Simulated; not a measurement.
# CaO8Cu3NiSr2Mo, r2SCAN: a self-consistent calculation at fixed positions

Program: an electronic-structure code (development build), plane waves with its own PAW datasets. The cell is a stack of two films. It was generated, and needn't be a real material.

## Input

Lengths are in Å, energies in eV and positions fractional. Keys for the starting density, mixing and convergence are left out.

```yaml
crystal:
  lattice:
    - [5.10283, -0.007243, -0.007707]
    - [0.007367, -5.191352, -0.00446]
    - [-0.013124, 0.007468, 8.679596]
  atoms:
    - { symbol: Ca, position: [0.102692, 0.895317, 0.074482] }
    - { symbol: O, position: [0.613294, 0.582045, 0.213891] }
    - { symbol: O, position: [0.119029, 0.208149, 0.348369] }
    - { symbol: Cu, position: [0.600878, 0.405666, 0.069624] }
    - { symbol: Cu, position: [0.85749, 0.399042, 0.270708] }
    - { symbol: Cu, position: [0.356457, 0.409131, 0.285932] }
    - { symbol: O, position: [0.266605, 0.711103, 0.595874] }
    - { symbol: O, position: [0.765258, 0.721114, 0.598205] }
    - { symbol: O, position: [0.779964, 0.203033, 0.59801] }
    - { symbol: O, position: [0.264005, 0.204565, 0.595292] }
    - { symbol: O, position: [0.53255, 0.448457, 0.841931] }
    - { symbol: O, position: [0.01538, 0.946532, 0.841878] }
    - { symbol: Ni, position: [0.027924, 0.952615, 0.587325] }
    - { symbol: Sr, position: [0.524905, 0.950687, 0.848474] }
    - { symbol: Sr, position: [0.008628, 0.456037, 0.845597] }
    - { symbol: Mo, position: [0.509873, 0.462298, 0.598546] }
kpoints:
  mp_grid: { grid: [4, 4, 2], shift: [0.0, 0.0, 0.5] }
magnetization:
  spin_polarized: false
scf:
  occupations: { method: fermi_dirac }
  lower_state_search: "off"
hamiltonian:
  pseudopotentials: { kind: paw }
  xc: r2scan
basis:
  ecutwfc: 500
```

## Result

- Free energy: -44185.4968 eV per cell, -2761.5936 eV per atom (its zero depends on the PAW datasets)
- Energy extrapolated to zero smearing: -44185.4217 eV per cell
- Valence electrons: 167
- k-points at the start of the run: 16
- Spin: not polarised

Electrons near each atom are the smooth valence density's integral over a sphere (radii in Å: Ca 1.40, O 0.95, Cu 1.40, Ni 1.38, Sr 1.40, Mo 1.40). The spheres may overlap, only waves up to 11 Å⁻¹ are summed, and the values aren't ionic charges.

| Atom | Electrons |
|---|---|
| Ca 1 | 8.59 |
| O 2 | 6.17 |
| O 3 | 5.74 |
| Cu 4 | 20.25 |
| Cu 5 | 20.02 |
| Cu 6 | 20.04 |
| O 7 | 5.86 |
| O 8 | 5.78 |
| O 9 | 5.74 |
| O 10 | 5.80 |
| O 11 | 5.73 |
| O 12 | 5.72 |
| Ni 13 | 19.14 |
| Sr 14 | 8.10 |
| Sr 15 | 8.12 |
| Mo 16 | 13.76 |

Long-wave Fourier components of the smooth valence density, as its integral over the cell times exp(-iG·r), in electrons:

| h k l | d, Å | Re | Im |
|---|---|---|---|
| 0 0 1 | 8.680 | -11.8 | -4.12 |
| 0 1 0 | 5.191 | -34.0 | -24.4 |
| 1 0 0 | 5.103 | -1.97 | 4.48 |
| 0 1 -1 | 4.459 | 13.9 | -35.4 |
| 0 1 1 | 4.452 | -33.1 | 36.1 |
| 1 0 -1 | 4.405 | -16.9 | 5.60 |
| 1 0 1 | 4.393 | -11.6 | 17.9 |
| 0 0 2 | 4.340 | -13.6 | -25.2 |
| 1 1 0 | 3.644 | 44.2 | -6.83 |
| 1 -1 0 | 3.634 | 35.9 | -26.9 |
| 1 1 -1 | 3.364 | 11.3 | -5.08 |
| 1 1 1 | 3.356 | -8.45 | -1.19 |
| 1 -1 -1 | 3.353 | -12.9 | -14.4 |
| 1 -1 1 | 3.351 | -16.5 | -13.4 |

This state isn't known to be the ground state.
